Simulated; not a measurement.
# Li2Mn2V2O8, PBE: a self-consistent calculation at fixed positions

Program: an electronic-structure code (development build), plane waves with its own PAW datasets. The cell is disordered. It was generated, and needn't be a real material.

## Input

Lengths are in Å, energies in eV and positions fractional. Keys for the starting density, mixing and convergence are left out.

```yaml
crystal:
  lattice:
    - [5.919534, 0.567446, -0.274627]
    - [0.168715, 6.4991, 0.099735]
    - [0.630864, 0.985182, 4.49864]
  atoms:
    - { symbol: Li, position: [0.310672, 0.312482, 0.256255] }
    - { symbol: Li, position: [0.010076, 0.088209, 0.809496] }
    - { symbol: Mn, position: [0.01014, 0.921718, 0.352975] }
    - { symbol: Mn, position: [0.793177, 0.601083, 0.284734] }
    - { symbol: V, position: [0.601441, 0.225463, 0.698298] }
    - { symbol: V, position: [0.40379, 0.878595, 0.634331] }
    - { symbol: O, position: [0.569846, 0.945172, 0.13748] }
    - { symbol: O, position: [0.238915, 0.555988, 0.859308] }
    - { symbol: O, position: [0.948017, 0.269349, 0.371452] }
    - { symbol: O, position: [0.75088, 0.845749, 0.855245] }
    - { symbol: O, position: [0.306389, 0.064936, 0.020515] }
    - { symbol: O, position: [0.509334, 0.554466, 0.647993] }
    - { symbol: O, position: [0.961137, 0.649109, 0.746593] }
    - { symbol: O, position: [0.251133, 0.586977, 0.464966] }
kpoints:
  mp_grid: { grid: [3, 3, 4], shift: [0.0, 0.5, 0.0] }
magnetization:
  spin_polarized: false
scf:
  occupations: { method: methfessel_paxton, width: 0.0749 }
  lower_state_search: "off"
hamiltonian:
  pseudopotentials: { kind: paw }
  xc: pbe
basis:
  ecutwfc: 420
```

## Result

- Free energy: -18546.7614 eV per cell, -1324.7687 eV per atom (its zero depends on the PAW datasets)
- Energy extrapolated to zero smearing: -18546.7602 eV per cell
- Valence electrons: 110
- k-points at the start of the run: 19
- Spin: not polarised

Electrons near each atom are the smooth valence density's integral over a sphere (radii in Å: Li 1.40, Mn 1.40, V 1.40, O 0.95). The spheres may overlap, only waves up to 11 Å⁻¹ are summed, and the values aren't ionic charges.

| Atom | Electrons |
|---|---|
| Li 1 | 2.87 |
| Li 2 | 3.02 |
| Mn 3 | 14.08 |
| Mn 4 | 13.96 |
| V 5 | 11.79 |
| V 6 | 11.79 |
| O 7 | 5.44 |
| O 8 | 5.39 |
| O 9 | 5.47 |
| O 10 | 5.45 |
| O 11 | 5.50 |
| O 12 | 5.53 |
| O 13 | 5.37 |
| O 14 | 5.38 |

Long-wave Fourier components of the smooth valence density, as its integral over the cell times exp(-iG·r), in electrons:

| h k l | d, Å | Re | Im |
|---|---|---|---|
| 0 1 0 | 6.297 | 6.58 | 17.2 |
| 1 0 0 | 5.888 | -1.13 | 4.86 |
| 1 1 0 | 4.528 | -2.68 | 1.99 |
| 0 0 1 | 4.507 | -16.6 | 3.05 |
| 0 1 1 | 4.118 | 7.73 | -4.74 |
| 1 -1 0 | 4.104 | -1.26 | -10.3 |
| 1 0 1 | 3.737 | 2.71 | -21.3 |
| 1 1 1 | 3.626 | -28.8 | 10.1 |
| 1 0 -1 | 3.439 | -10.2 | 20.3 |
| 0 1 -1 | 3.334 | 2.38 | -2.86 |
| 1 -1 -1 | 3.169 | 8.71 | 17.2 |
| 0 2 0 | 3.148 | 8.90 | -4.80 |
| 2 0 0 | 2.944 | 5.26 | 7.83 |
| 1 -1 1 | 2.916 | -4.18 | -13.4 |

This state isn't known to be the ground state.
